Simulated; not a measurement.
# Tl2HgSnBe4, r2SCAN: a self-consistent calculation at fixed positions

Program: an electronic-structure code (development build), plane waves with its own PAW datasets. The cell is a known structure type with other elements put in, at an estimated volume. It was generated, and needn't be a real material.

## Input

Lengths are in Å, energies in eV and positions fractional. Keys for the starting density, mixing and convergence are left out.

```yaml
crystal:
  lattice:
    - [-3.519299, 3.519299, 2.999597]
    - [3.519299, -3.519299, 2.999597]
    - [3.519299, 3.519299, -2.999597]
  atoms:
    - { symbol: Tl, position: [0.5, 0.0, 0.5] }
    - { symbol: Tl, position: [0.0, 0.5, 0.5] }
    - { symbol: Hg, position: [0.5, 0.5, 0.0] }
    - { symbol: Sn, position: [0.0, 0.0, 0.0] }
    - { symbol: Be, position: [0.42321, 0.42321, 0.36514] }
    - { symbol: Be, position: [0.57679, 0.94193, 0.0] }
    - { symbol: Be, position: [0.05807, 0.05807, 0.63486] }
    - { symbol: Be, position: [0.94193, 0.57679, 0.0] }
kpoints:
  mp_grid: { grid: [4, 4, 4], shift: [0.0, 0.0, 0.0] }
magnetization:
  spin_polarized: false
scf:
  occupations: { method: cold, width: 0.0182 }
  lower_state_search: "off"
hamiltonian:
  pseudopotentials: { kind: paw }
  xc: r2scan
basis:
  ecutwfc: 500
```

## Result

- Free energy: -43149.2271 eV per cell, -5393.6534 eV per atom (its zero depends on the PAW datasets)
- Energy extrapolated to zero smearing: -43149.2266 eV per cell
- Valence electrons: 68
- k-points at the start of the run: 13
- Spin: not polarised

Electrons near each atom are the smooth valence density's integral over a sphere (radii in Å: Tl 1.40, Hg 1.40, Sn 1.40, Be 1.31). The spheres may overlap, only waves up to 11 Å⁻¹ are summed, and the values aren't ionic charges.

| Atom | Electrons |
|---|---|
| Tl 1 | 11.36 |
| Tl 2 | 11.36 |
| Hg 3 | 18.81 |
| Sn 4 | 12.57 |
| Be 5 | 1.62 |
| Be 6 | 1.62 |
| Be 7 | 1.62 |
| Be 8 | 1.62 |

Long-wave Fourier components of the smooth valence density, as its integral over the cell times exp(-iG·r), in electrons:

| h k l | d, Å | Re | Im |
|---|---|---|---|
| 0 0 1 | 4.977 | 8.48 | 0.00 |
| 1 -1 0 | 4.977 | 8.48 | 0.00 |
| 0 1 -1 | 4.566 | -5.18 | 0.00 |
| 0 1 0 | 4.566 | -5.18 | 0.00 |
| 1 0 0 | 4.566 | -5.18 | 0.00 |
| 1 0 -1 | 4.566 | -5.18 | 0.00 |
| 1 -1 1 | 3.519 | 37.6 | 0.00 |
| 1 -1 -1 | 3.519 | 37.6 | 0.00 |
| 1 1 -1 | 3.000 | 32.9 | 0.00 |
| 0 1 1 | 2.787 | -4.09 | 1.11 |
| 0 1 -2 | 2.787 | -4.09 | 1.11 |
| 1 0 1 | 2.787 | -4.09 | 1.11 |
| 1 0 -2 | 2.787 | -4.09 | 1.11 |
| 1 -2 0 | 2.787 | -4.09 | 1.11 |

This state isn't known to be the ground state.
